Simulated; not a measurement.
# Ag2Bi3Ca6, r2SCAN: a self-consistent calculation at fixed positions

Program: an electronic-structure code (development build), plane waves with its own PAW datasets. The cell is a crystal's, with a point defect. It was generated, and needn't be a real material.

## Input

Lengths are in Å, energies in eV and positions fractional. Keys for the starting density, mixing and convergence are left out.

```yaml
crystal:
  lattice:
    - [2.050565, 3.692667, 0.036273]
    - [-2.073964, 3.706176, 0.016496]
    - [0.091847, 0.141487, 19.215189]
  atoms:
    - { symbol: Ag, position: [0.005864, 0.99964, 0.499392] }
    - { symbol: Ag, position: [0.319532, 0.342781, 0.668383] }
    - { symbol: Bi, position: [0.011047, 0.974949, 0.99808] }
    - { symbol: Bi, position: [0.368983, 0.313235, 0.16407] }
    - { symbol: Bi, position: [0.668343, 0.669545, 0.836052] }
    - { symbol: Ca, position: [0.01829, 0.99922, 0.252237] }
    - { symbol: Ca, position: [0.001256, 0.987373, 0.747938] }
    - { symbol: Ca, position: [0.311449, 0.327341, 0.414678] }
    - { symbol: Ca, position: [0.650014, 0.673472, 0.579314] }
    - { symbol: Ca, position: [0.352135, 0.319914, 0.918769] }
    - { symbol: Ca, position: [0.664622, 0.672773, 0.087407] }
kpoints:
  mp_grid: { grid: [5, 5, 1], shift: [0.5, 0.0, 0.5] }
magnetization:
  spin_polarized: false
scf:
  occupations: { method: gaussian, width: 0.0295 }
  lower_state_search: "off"
hamiltonian:
  pseudopotentials: { kind: paw }
  xc: r2scan
basis:
  ecutwfc: 500
```

## Result

- Free energy: -63372.7325 eV per cell, -5761.1575 eV per atom (its zero depends on the PAW datasets)
- Energy extrapolated to zero smearing: -63372.7304 eV per cell
- Valence electrons: 143
- k-points at the start of the run: 13
- Spin: not polarised

Electrons near each atom are the smooth valence density's integral over a sphere (radii in Å: Ag 1.40, Bi 1.40, Ca 1.40). The spheres may overlap, only waves up to 11 Å⁻¹ are summed, and the values aren't ionic charges.

| Atom | Electrons |
|---|---|
| Ag 1 | 18.20 |
| Ag 2 | 18.17 |
| Bi 3 | 13.18 |
| Bi 4 | 13.25 |
| Bi 5 | 13.19 |
| Ca 6 | 8.49 |
| Ca 7 | 8.60 |
| Ca 8 | 8.38 |
| Ca 9 | 8.50 |
| Ca 10 | 8.79 |
| Ca 11 | 8.77 |

Long-wave Fourier components of the smooth valence density, as its integral over the cell times exp(-iG·r), in electrons:

| h k l | d, Å | Re | Im |
|---|---|---|---|
| 0 0 1 | 19.213 | 1.57 | 15.8 |
| 0 0 2 | 9.607 | 9.60 | -15.1 |
| 0 0 3 | 6.404 | -13.0 | -0.25 |
| 0 0 4 | 4.803 | 7.33 | 15.2 |
| 0 0 5 | 3.843 | -5.39 | -9.77 |
| 1 1 0 | 3.699 | 6.81 | 12.3 |
| 1 1 1 | 3.642 | -3.17 | -9.48 |
| 1 1 -1 | 3.623 | -7.60 | 3.12 |
| 0 1 0 | 3.612 | 8.59 | -10.3 |
| 1 0 0 | 3.592 | 5.93 | -13.8 |
| 0 1 -1 | 3.551 | -0.80 | 13.7 |
| 0 1 1 | 3.549 | -9.66 | -0.56 |
| 1 0 1 | 3.541 | -10.9 | 3.28 |
| 1 0 -1 | 3.521 | -5.99 | 11.7 |

This state isn't known to be the ground state.
